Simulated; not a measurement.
# Te3Ag3Ge3, r2SCAN: a self-consistent calculation at fixed positions

Program: an electronic-structure code (development build), plane waves with its own PAW datasets. The cell is a known structure type with other elements put in, at an estimated volume. It was generated, and needn't be a real material.

## Input

Lengths are in Å, energies in eV and positions fractional. Keys for the starting density, mixing and convergence are left out.

```yaml
crystal:
  lattice:
    - [7.303141, 0.0, 0.0]
    - [-3.65157, 6.324707, 0.0]
    - [0.0, 0.0, 4.315492]
  atoms:
    - { symbol: Te, position: [0.41674, 0.0, 0.0] }
    - { symbol: Te, position: [0.58326, 0.58326, 0.0] }
    - { symbol: Te, position: [0.0, 0.41674, 0.0] }
    - { symbol: Ag, position: [0.75131, 0.0, 0.5] }
    - { symbol: Ag, position: [0.24869, 0.24869, 0.5] }
    - { symbol: Ag, position: [0.0, 0.75131, 0.5] }
    - { symbol: Ge, position: [0.6667, 0.3333, 0.5] }
    - { symbol: Ge, position: [0.3333, 0.6667, 0.5] }
    - { symbol: Ge, position: [0.0, 0.0, 0.0] }
kpoints:
  mp_grid: { grid: [3, 3, 4], shift: [0.0, 0.0, 0.0] }
magnetization:
  spin_polarized: false
scf:
  occupations: { method: methfessel_paxton, width: 0.0485 }
  lower_state_search: "off"
hamiltonian:
  pseudopotentials: { kind: paw }
  xc: r2scan
basis:
  ecutwfc: 500
```

## Result

- Free energy: -56701.9657 eV per cell, -6300.2184 eV per atom (its zero depends on the PAW datasets)
- Energy extrapolated to zero smearing: -56701.9656 eV per cell
- Valence electrons: 147
- k-points at the start of the run: 12
- Spin: not polarised

Electrons near each atom are the smooth valence density's integral over a sphere (radii in Å: Te 1.40, Ag 1.40, Ge 1.40). The spheres may overlap, only waves up to 11 Å⁻¹ are summed, and the values aren't ionic charges.

| Atom | Electrons |
|---|---|
| Te 1 | 14.05 |
| Te 2 | 14.05 |
| Te 3 | 14.05 |
| Ag 4 | 17.95 |
| Ag 5 | 17.95 |
| Ag 6 | 17.95 |
| Ge 7 | 12.70 |
| Ge 8 | 12.70 |
| Ge 9 | 12.76 |

Long-wave Fourier components of the smooth valence density, as its integral over the cell times exp(-iG·r), in electrons:

| h k l | d, Å | Re | Im |
|---|---|---|---|
| 1 0 0 | 6.325 | 7.23 | 0.00 |
| 0 1 0 | 6.325 | 7.23 | 0.00 |
| 1 -1 0 | 6.325 | 7.22 | 0.00 |
| 0 0 1 | 4.316 | -21.4 | 0.00 |
| 1 1 0 | 3.652 | 4.45 | 7.90 |
| 2 -1 0 | 3.652 | 4.45 | -7.90 |
| 1 -2 0 | 3.652 | 4.45 | 7.90 |
| 0 1 1 | 3.565 | -1.15 | 0.00 |
| 0 1 -1 | 3.565 | -1.15 | 0.00 |
| 1 0 1 | 3.565 | -1.15 | 0.00 |
| 1 0 -1 | 3.565 | -1.15 | 0.00 |
| 1 -1 1 | 3.565 | -1.14 | 0.00 |
| 1 -1 -1 | 3.565 | -1.14 | 0.00 |
| 2 0 0 | 3.162 | 6.53 | 0.00 |

This state isn't known to be the ground state.
